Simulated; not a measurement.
# F2O2KAm, r2SCAN +U: a self-consistent calculation at fixed positions

Program: an electronic-structure code (development build), plane waves with its own PAW datasets. The cell matches entry 4124620 of the Crystallography Open Database, at 1.032 times its volume per atom.

## Input

Lengths are in Å, energies in eV and positions fractional. Keys for the starting density, mixing and convergence are left out.

```yaml
crystal:
  lattice:
    - [1.326358, -4.051996, 0.0]
    - [0.0, 2.243077, -3.625812]
    - [5.52622, 4.051996, 0.0]
  atoms:
    - { symbol: F, position: [0.356, 0.644, 0.068] }
    - { symbol: F, position: [0.644, 0.356, 0.932] }
    - { symbol: O, position: [0.102, 0.898, 0.306] }
    - { symbol: O, position: [0.898, 0.102, 0.694] }
    - { symbol: K, position: [0.5, 0.5, 0.5] }
    - { symbol: Am, position: [0.0, 0.0, 0.0] }
kpoints:
  mp_grid: { grid: [5, 5, 3], shift: [0.0, 0.0, 0.5] }
magnetization:
  spin_polarized: false
scf:
  occupations: { method: fermi_dirac, width: 0.0666 }
hamiltonian:
  pseudopotentials: { kind: paw }
  xc: r2scan
  hubbard:
    projectors: all-electron-ortho-atomic
    sites: [{ species: Am, l: f, u: 3.75, j: 0.91 }]
basis:
  ecutwfc: 500
```

## Result

- Free energy: -19922.7920 eV per cell, -3320.4653 eV per atom (its zero depends on the PAW datasets)
- Energy extrapolated to zero smearing: -19922.7920 eV per cell
- Valence electrons: 52
- k-points at the start of the run: 24
- Spin: not polarised

Electrons near each atom are the smooth valence density's integral over a sphere (radii in Å: F 0.96, O 0.95, K 1.40, Am 1.40). The spheres may overlap, only waves up to 11 Å⁻¹ are summed, and the values aren't ionic charges.

| Atom | Electrons |
|---|---|
| F 1 | 6.74 |
| F 2 | 6.74 |
| O 3 | 5.63 |
| O 4 | 5.63 |
| K 5 | 7.86 |
| Am 6 | 14.59 |

Eigenvalues of the Hubbard occupation matrices (for one spin):

- Am 6 5f: 0.01 0.03 0.17 0.17 0.64 0.99 0.99

Long-wave Fourier components of the smooth valence density, as the integral over the cell of the density times exp(-iG·r), in electrons:

| h k l | d, Å | Re | Im |
|---|---|---|---|
| 0 0 1 | 6.395 | 14.6 | 0.00 |
| 1 -1 -1 | 3.626 | 4.81 | 0.00 |
| 0 1 0 | 3.626 | 4.81 | 0.00 |
| 1 0 0 | 3.626 | 4.81 | 0.00 |
| 1 0 -1 | 3.446 | 15.4 | 0.00 |
| 0 1 1 | 3.446 | 15.4 | 0.00 |
| 1 -1 0 | 3.446 | 15.4 | 0.00 |
| 0 0 2 | 3.198 | 14.6 | 0.00 |
| 0 1 -1 | 2.926 | -3.90 | 0.00 |
| 1 0 1 | 2.926 | -3.90 | 0.00 |
| 1 -1 -2 | 2.926 | -3.89 | 0.00 |
| 1 0 -2 | 2.661 | -3.45 | 0.00 |
| 0 1 2 | 2.661 | -3.45 | 0.00 |
| 1 -1 1 | 2.661 | -3.45 | 0.00 |

This state isn't known to be the ground state.
